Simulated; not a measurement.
# Cd4As3Na, a composed functional: a self-consistent calculation at fixed positions

Program: an electronic-structure code (development build), plane waves with its own PAW datasets. The cell is a known structure type with other elements put in, then strained and with its atoms displaced. It was generated, and needn't be a real material.

## Input

Lengths are in Å, energies in eV and positions fractional. Keys for the starting density, mixing and convergence are left out.

```yaml
crystal:
  lattice:
    - [2.10871, 3.635744, -0.026497]
    - [-2.053845, 3.604067, -0.127671]
    - [0.252555, -2.651549, 11.732659]
  atoms:
    - { symbol: Cd, position: [0.066065, 0.127066, 0.271498] }
    - { symbol: Cd, position: [0.943125, 0.909055, 0.719863] }
    - { symbol: Cd, position: [0.30884, 0.315603, 0.913954] }
    - { symbol: Cd, position: [0.712512, 0.673206, 0.095564] }
    - { symbol: As, position: [0.27547, 0.171931, 0.692124] }
    - { symbol: As, position: [0.793785, 0.741215, 0.318907] }
    - { symbol: As, position: [0.969011, 0.096077, 0.011199] }
    - { symbol: Na, position: [0.530514, 0.519869, 0.510276] }
kpoints:
  mp_grid: { grid: [3, 3, 1], shift: [0, 0, 0] }
magnetization:
  spin_polarized: false
scf:
  occupations: { method: fermi_dirac, width: 0.0197 }
hamiltonian:
  pseudopotentials: { kind: paw }
  xc:
    exchange: pbe
    correlation: pbe
    exx: { coeff: 0.406, omega: 0.332 }
basis:
  ecutwfc: 420
```

## Result

The hybrid ran on the mesh above. Its free energy and density were then corrected to a 5×5×2 mesh, by adding the change that a PBE run showed between the two meshes.

- Free energy: -49100.8184 eV per cell, -6137.6023 eV per atom (its zero depends on the PAW datasets)
- Valence electrons: 134
- k-points at the start of the run: 5
- Spin: not polarised

Electrons near each atom are the smooth valence density's integral over a sphere (radii in Å: Cd 1.40, As 1.40, Na 1.40). The spheres may overlap, only waves up to 11 Å⁻¹ are summed, and the values aren't ionic charges.

| Atom | Electrons |
|---|---|
| Cd 1 | 19.11 |
| Cd 2 | 19.09 |
| Cd 3 | 18.87 |
| Cd 4 | 19.11 |
| As 5 | 14.52 |
| As 6 | 14.52 |
| As 7 | 14.62 |
| Na 8 | 8.19 |

Long-wave Fourier components of the smooth valence density, as its integral over the cell times exp(-iG·r), in electrons:

| h k l | d, Å | Re | Im |
|---|---|---|---|
| 0 0 1 | 11.663 | 20.8 | -1.23 |
| 0 0 2 | 5.832 | -16.4 | -4.27 |
| 0 0 3 | 3.888 | 36.3 | -1.73 |
| 1 0 0 | 3.620 | 24.3 | 3.04 |
| 1 1 -1 | 3.614 | 22.4 | -5.68 |
| 0 1 -1 | 3.551 | -14.9 | -16.6 |
| 1 0 -1 | 3.541 | -19.1 | 6.37 |
| 0 1 0 | 3.539 | 16.9 | -7.24 |
| 1 1 0 | 3.513 | -12.1 | -9.16 |
| 1 1 -2 | 3.394 | 24.5 | 2.57 |
| 1 0 1 | 3.379 | 29.1 | -6.02 |
| 0 1 -2 | 3.271 | -40.7 | 0.78 |
| 0 1 1 | 3.243 | 14.2 | -2.02 |
| 1 0 -2 | 3.196 | -38.4 | 4.38 |

This state isn't known to be the ground state.
